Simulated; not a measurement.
# CuCoO2Mn4P4, r2SCAN: a self-consistent calculation at fixed positions

Program: an electronic-structure code (development build), plane waves with its own PAW datasets. The cell is a stack of two films. It was generated, and needn't be a real material.

## Input

Lengths are in Å, energies in eV and positions fractional. Keys for the starting density, mixing and convergence are left out.

```yaml
crystal:
  lattice:
    - [3.097835, 0.03025, -0.019494]
    - [-0.808865, -5.511504, -0.099128]
    - [-0.059228, 0.177555, 9.191567]
  atoms:
    - { symbol: Cu, position: [0.422481, 0.969119, 0.090696] }
    - { symbol: Co, position: [0.786186, 0.480445, 0.223112] }
    - { symbol: O, position: [0.613263, 0.258131, 0.05663] }
    - { symbol: O, position: [0.361211, 0.623147, 0.119873] }
    - { symbol: Mn, position: [0.207062, 0.55343, 0.440477] }
    - { symbol: Mn, position: [0.727857, 0.550093, 0.806282] }
    - { symbol: Mn, position: [0.689006, 0.035025, 0.749956] }
    - { symbol: Mn, position: [0.174093, 0.078717, 0.500322] }
    - { symbol: P, position: [0.181136, 0.725254, 0.652917] }
    - { symbol: P, position: [0.736272, 0.379004, 0.585254] }
    - { symbol: P, position: [0.747366, 0.861236, 0.365696] }
    - { symbol: P, position: [0.159871, 0.213742, 0.900998] }
kpoints:
  mp_grid: { grid: [6, 3, 2], shift: [0.5, 0.5, 0.0] }
magnetization:
  spin_polarized: false
scf:
  occupations: { method: cold, width: 0.0778 }
  lower_state_search: "off"
hamiltonian:
  pseudopotentials: { kind: paw }
  xc: r2scan
basis:
  ecutwfc: 500
```

## Result

- Free energy: -31544.5637 eV per cell, -2628.7136 eV per atom (its zero depends on the PAW datasets)
- Energy extrapolated to zero smearing: -31544.5614 eV per cell
- Valence electrons: 128
- k-points at the start of the run: 18
- Spin: not polarised

Electrons near each atom are the smooth valence density's integral over a sphere (radii in Å: Cu 1.40, Co 1.39, O 0.95, Mn 1.40, P 1.39). The spheres may overlap, only waves up to 11 Å⁻¹ are summed, and the values aren't ionic charges.

| Atom | Electrons |
|---|---|
| Cu 1 | 19.39 |
| Co 2 | 16.90 |
| O 3 | 5.78 |
| O 4 | 5.61 |
| Mn 5 | 15.33 |
| Mn 6 | 14.83 |
| Mn 7 | 14.97 |
| Mn 8 | 15.07 |
| P 9 | 5.35 |
| P 10 | 5.36 |
| P 11 | 4.93 |
| P 12 | 4.88 |

Long-wave Fourier components of the smooth valence density, as its integral over the cell times exp(-iG·r), in electrons:

| h k l | d, Å | Re | Im |
|---|---|---|---|
| 0 0 1 | 9.186 | -0.62 | -4.25 |
| 0 1 0 | 5.500 | -3.01 | -0.49 |
| 0 1 -1 | 4.801 | 2.15 | -11.5 |
| 0 1 1 | 4.641 | 9.21 | 10.6 |
| 0 0 2 | 4.593 | -1.93 | -11.7 |
| 0 1 -2 | 3.594 | 18.5 | 10.3 |
| 0 1 2 | 3.461 | 15.8 | -21.9 |
| 0 0 3 | 3.062 | -30.5 | -33.2 |
| 1 0 0 | 3.060 | -12.4 | 6.12 |
| 1 0 -1 | 2.920 | -9.46 | 13.5 |
| 1 0 1 | 2.888 | -35.7 | 17.5 |
| 1 -1 0 | 2.870 | -19.4 | -12.9 |
| 0 2 0 | 2.750 | 47.9 | -18.2 |
| 1 -1 1 | 2.742 | -21.2 | 1.85 |

This state isn't known to be the ground state.
